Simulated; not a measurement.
# Rb2CNaF6, revPBE: a self-consistent calculation at fixed positions

Program: an electronic-structure code (development build), plane waves with its own PAW datasets. The cell is a known structure type with other elements put in, then strained and with its atoms displaced. It was generated, and needn't be a real material.

## Input

Lengths are in Å, energies in eV and positions fractional. Keys for the starting density, mixing and convergence are left out.

```yaml
crystal:
  lattice:
    - [-0.038466, 4.33927, 4.360414]
    - [4.367135, -0.020653, 4.342602]
    - [4.407318, 4.36164, -0.060836]
  atoms:
    - { symbol: Rb, position: [0.246006, 0.271215, 0.228155] }
    - { symbol: Rb, position: [0.768219, 0.756602, 0.748212] }
    - { symbol: C, position: [0.984895, 0.998596, 0.018678] }
    - { symbol: Na, position: [0.518977, 0.51019, 0.467732] }
    - { symbol: F, position: [0.769335, 0.233683, 0.247959] }
    - { symbol: F, position: [0.255291, 0.763078, 0.222962] }
    - { symbol: F, position: [0.258495, 0.763554, 0.746165] }
    - { symbol: F, position: [0.817233, 0.214874, 0.738957] }
    - { symbol: F, position: [0.229264, 0.256223, 0.773919] }
    - { symbol: F, position: [0.750299, 0.769657, 0.242075] }
kpoints:
  mp_grid: { grid: [4, 4, 4], shift: [0.5, 0.5, 0.0] }
magnetization:
  spin_polarized: false
scf:
  occupations: { method: fermi_dirac, width: 0.0853 }
  lower_state_search: "off"
hamiltonian:
  pseudopotentials: { kind: paw }
  xc: revpbe
basis:
  ecutwfc: 420
```

## Result

- Free energy: -13142.3313 eV per cell, -1314.2331 eV per atom (its zero depends on the PAW datasets)
- Energy extrapolated to zero smearing: -13142.2678 eV per cell
- Valence electrons: 73
- k-points at the start of the run: 32
- Spin: not polarised

Electrons near each atom are the smooth valence density's integral over a sphere (radii in Å: Rb 1.40, C 1.06, Na 1.40, F 0.96). The spheres may overlap, only waves up to 11 Å⁻¹ are summed, and the values aren't ionic charges.

| Atom | Electrons |
|---|---|
| Rb 1 | 7.46 |
| Rb 2 | 7.46 |
| C 3 | 2.70 |
| Na 4 | 8.43 |
| F 5 | 6.59 |
| F 6 | 6.59 |
| F 7 | 6.58 |
| F 8 | 6.57 |
| F 9 | 6.58 |
| F 10 | 6.59 |

Long-wave Fourier components of the smooth valence density, as its integral over the cell times exp(-iG·r), in electrons:

| h k l | d, Å | Re | Im |
|---|---|---|---|
| 0 0 1 | 5.108 | -1.99 | -1.77 |
| 1 0 0 | 5.073 | -0.13 | 0.48 |
| 0 1 0 | 5.047 | -1.68 | 0.71 |
| 1 1 1 | 5.015 | -3.94 | -0.25 |
| 0 1 1 | 4.406 | 10.3 | 1.27 |
| 1 1 0 | 4.381 | 10.6 | -2.30 |
| 1 0 1 | 4.361 | 11.3 | 0.84 |
| 1 0 -1 | 3.135 | 5.37 | -6.64 |
| 0 1 -1 | 3.106 | 6.14 | -2.15 |
| 1 1 2 | 3.100 | 5.99 | -0.35 |
| 1 -1 0 | 3.099 | 7.29 | 5.91 |
| 1 2 1 | 3.079 | 6.27 | 0.99 |
| 2 1 1 | 3.076 | 6.72 | -0.20 |
| 0 1 2 | 2.669 | -4.71 | -3.00 |

This state isn't known to be the ground state.
